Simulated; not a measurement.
# TaS2Pb, BLYP: a self-consistent calculation at fixed positions

Program: an electronic-structure code (development build), plane waves with its own PAW datasets. The cell is a known structure type with other elements put in, then strained and with its atoms displaced. It was generated, and needn't be a real material.

## Input

Lengths are in Å, energies in eV and positions fractional. Keys for the starting density, mixing and convergence are left out.

```yaml
crystal:
  lattice:
    - [3.273669, 0.02712, 0.03641]
    - [-1.613347, 2.790302, 0.007984]
    - [0.098963, 0.082195, 8.646869]
  atoms:
    - { symbol: Ta, position: [0.311619, 0.640065, 0.490903] }
    - { symbol: S, position: [0.985183, 0.996569, 0.321704] }
    - { symbol: S, position: [0.037574, 0.065731, 0.681703] }
    - { symbol: Pb, position: [0.050989, 0.046509, 0.008377] }
kpoints:
  mp_grid: { grid: [6, 6, 2], shift: [0.0, 0.5, 0.5] }
magnetization:
  spin_polarized: false
scf:
  occupations: { method: fermi_dirac }
  lower_state_search: "off"
hamiltonian:
  pseudopotentials: { kind: paw }
  xc: blyp
basis:
  ecutwfc: 420
```

## Result

- Free energy: -23706.2615 eV per cell, -5926.5654 eV per atom (its zero depends on the PAW datasets)
- Energy extrapolated to zero smearing: -23706.2325 eV per cell
- Valence electrons: 39
- k-points at the start of the run: 36
- Spin: not polarised

Electrons near each atom are the smooth valence density's integral over a sphere (radii in Å: Ta 1.40, S 1.32, Pb 1.40). The spheres may overlap, only waves up to 11 Å⁻¹ are summed, and the values aren't ionic charges.

| Atom | Electrons |
|---|---|
| Ta 1 | 11.59 |
| S 2 | 5.76 |
| S 3 | 5.59 |
| Pb 4 | 12.08 |

Long-wave Fourier components of the smooth valence density, as the integral over the cell of the density times exp(-iG·r), in electrons:

| h k l | d, Å | Re | Im |
|---|---|---|---|
| 0 0 1 | 8.644 | -3.70 | -1.28 |
| 0 0 2 | 4.322 | 13.8 | 0.09 |
| 0 0 3 | 2.881 | 5.86 | -2.38 |
| 1 0 0 | 2.847 | 9.13 | -8.31 |
| 1 -1 0 | 2.807 | 8.73 | 5.75 |
| 0 1 0 | 2.803 | 7.28 | 1.76 |
| 1 0 1 | 2.727 | 6.92 | 3.19 |
| 0 1 1 | 2.681 | 9.16 | -6.18 |
| 1 0 -1 | 2.681 | 6.35 | 3.58 |
| 1 -1 1 | 2.677 | 7.51 | -5.62 |
| 1 -1 -1 | 2.662 | 7.30 | -5.16 |
| 0 1 -1 | 2.652 | 7.09 | -5.54 |
| 1 0 2 | 2.409 | 1.40 | -6.82 |
| 0 1 2 | 2.372 | -0.75 | 1.62 |

This state isn't known to be the ground state.
